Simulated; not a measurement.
# Ru3LuB2, r2SCAN: a self-consistent calculation at fixed positions

Program: an electronic-structure code (development build), plane waves with its own PAW datasets. The cell is a slab in vacuum. It was generated, and needn't be a real material.

## Input

Lengths are in Å, energies in eV and positions fractional. Keys for the starting density, mixing and convergence are left out.

```yaml
crystal:
  lattice:
    - [5.36409, 0.0, 0.0]
    - [2.649599, 4.674592, 0.0]
    - [0.0, 0.0, 15.351835]
  atoms:
    - { symbol: Ru, position: [0.530285, 0.48164, 0.149179] }
    - { symbol: Ru, position: [0.51875, 0.984191, 0.151445] }
    - { symbol: Ru, position: [0.00773, 0.506868, 0.149915] }
    - { symbol: Lu, position: [0.016056, 0.989944, 0.045498] }
    - { symbol: B, position: [0.343371, 0.338245, 0.054405] }
    - { symbol: B, position: [0.672489, 0.649751, 0.05194] }
kpoints:
  mp_grid: { grid: [4, 4, 1], shift: [0.5, 0.0, 0.0] }
magnetization:
  spin_polarized: false
scf:
  occupations: { method: fermi_dirac, width: 0.0207 }
  lower_state_search: "off"
hamiltonian:
  pseudopotentials: { kind: paw }
  xc: r2scan
basis:
  ecutwfc: 500
```

## Result

- Free energy: -32721.9570 eV per cell, -5453.6595 eV per atom (its zero depends on the PAW datasets)
- Energy extrapolated to zero smearing: -32721.9478 eV per cell
- Valence electrons: 79
- k-points at the start of the run: 8
- Spin: not polarised

Electrons near each atom are the smooth valence density's integral over a sphere (radii in Å: Ru 1.40, Lu 1.40, B 1.15). The spheres may overlap, only waves up to 11 Å⁻¹ are summed, and the values aren't ionic charges.

| Atom | Electrons |
|---|---|
| Ru 1 | 15.29 |
| Ru 2 | 15.15 |
| Ru 3 | 15.22 |
| Lu 4 | 22.63 |
| B 5 | 2.64 |
| B 6 | 2.69 |

Long-wave Fourier components of the smooth valence density, as its integral over the cell times exp(-iG·r), in electrons:

| h k l | d, Å | Re | Im |
|---|---|---|---|
| 0 0 1 | 15.352 | 56.5 | -46.9 |
| 0 0 2 | 7.676 | 9.92 | -57.9 |
| 0 0 3 | 5.117 | -21.6 | -32.5 |
| 0 1 0 | 4.675 | 5.41 | 1.59 |
| 1 0 0 | 4.667 | 5.86 | 1.34 |
| 1 1 0 | 4.639 | 6.00 | -0.33 |
| 0 1 1 | 4.472 | 10.3 | 6.23 |
| 0 1 -1 | 4.472 | 9.08 | -3.49 |
| 1 0 1 | 4.465 | 12.2 | 4.79 |
| 1 0 -1 | 4.465 | 8.17 | -4.64 |
| 1 1 1 | 4.440 | 10.7 | 4.38 |
| 1 1 -1 | 4.440 | 10.3 | -5.36 |
| 0 1 2 | 3.993 | 18.8 | 2.80 |
| 0 1 -2 | 3.993 | 17.0 | -1.02 |

This state isn't known to be the ground state.
